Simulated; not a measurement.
# MnCo, PBE with spin-orbit coupling: a self-consistent calculation at fixed positions

Program: an electronic-structure code (development build), plane waves with its own PAW datasets. The cell is a known structure type with other elements put in, at an estimated volume. It was generated, and needn't be a real material.

## Input

Lengths are in Å, energies in eV and positions fractional. Keys for the starting density, mixing and convergence are left out.

```yaml
crystal:
  lattice:
    - [3.61348891, 1.80674445, 1.80674445]
    - [1.80674445, 3.61348891, 1.80674445]
    - [1.80674445, 1.80674445, 3.61348891]
  atoms:
    - { symbol: Mn, position: [0.0, 0.0, 0.0], spin: 2.88, spin_axis: [-0.62691, 0.7612, -0.16601] }
    - { symbol: Co, position: [0.5, 0.5, 0.5], spin: 1.92, spin_axis: [0.1185, 0.86196, 0.49294] }
kpoints:
  mp_grid: { grid: [8, 8, 8], shift: [0.0, 0.0, 0.0] }
magnetization:
  noncollinear: true
  spin_orbit: true
scf:
  occupations: { method: fermi_dirac }
hamiltonian:
  pseudopotentials: { kind: paw_fr }
  xc: pbe
basis:
  ecutwfc: 420
```

## Result

The moments were held by a constraint that the input above leaves out: spin_locking {"lock_directions": true}.

- Free energy: -9025.0909 eV per cell, -4512.5454 eV per atom (its zero depends on the PAW datasets)
- Energy extrapolated to zero smearing: -9025.0323 eV per cell
- Valence electrons: 32
- k-points at the start of the run: 260
- Spin: spinor wavefunctions
- Total spin moment of the cell: about (-0.7, 1.9, 0.2) μB

Electrons near each atom are the smooth valence density's integral over a sphere (radii in Å: Mn 1.40, Co 1.39). The spheres may overlap, only waves up to 11 Å⁻¹ are summed, and the values aren't ionic charges. The spin moments are the program's own, under a smooth weight round each atom that overlaps its neighbours', so an atom can show some of a neighbour's spin and they needn't add up to the total.

| Atom | Electrons | Spin moment (x, y, z), μB |
|---|---|---|
| Mn 1 | 14.88 | -0.79, 0.97, -0.21 |
| Co 2 | 16.93 | 0.10, 0.85, 0.47 |

Long-wave Fourier components of the smooth valence density, as its integral over the cell times exp(-iG·r), in electrons:

| h k l | d, Å | Re | Im |
|---|---|---|---|
| 1 1 1 | 4.173 | -2.15 | 0.00 |
| 0 0 1 | 2.179 | -2.14 | 0.00 |
| 0 1 0 | 2.179 | -2.14 | 0.00 |
| 1 0 0 | 2.179 | -2.14 | 0.00 |
| 0 1 1 | 2.086 | 17.6 | 0.00 |
| 1 0 1 | 2.086 | 17.6 | 0.00 |
| 1 1 0 | 2.086 | 17.6 | 0.00 |
| 2 2 2 | 2.086 | 17.6 | 0.00 |
| 1 1 2 | 1.807 | 15.3 | 0.00 |
| 1 2 1 | 1.807 | 15.3 | 0.00 |
| 2 1 1 | 1.807 | 15.3 | 0.00 |
| 2 2 1 | 1.658 | -1.95 | 0.00 |
| 1 2 2 | 1.658 | -1.95 | 0.00 |
| 2 1 2 | 1.658 | -1.95 | 0.00 |
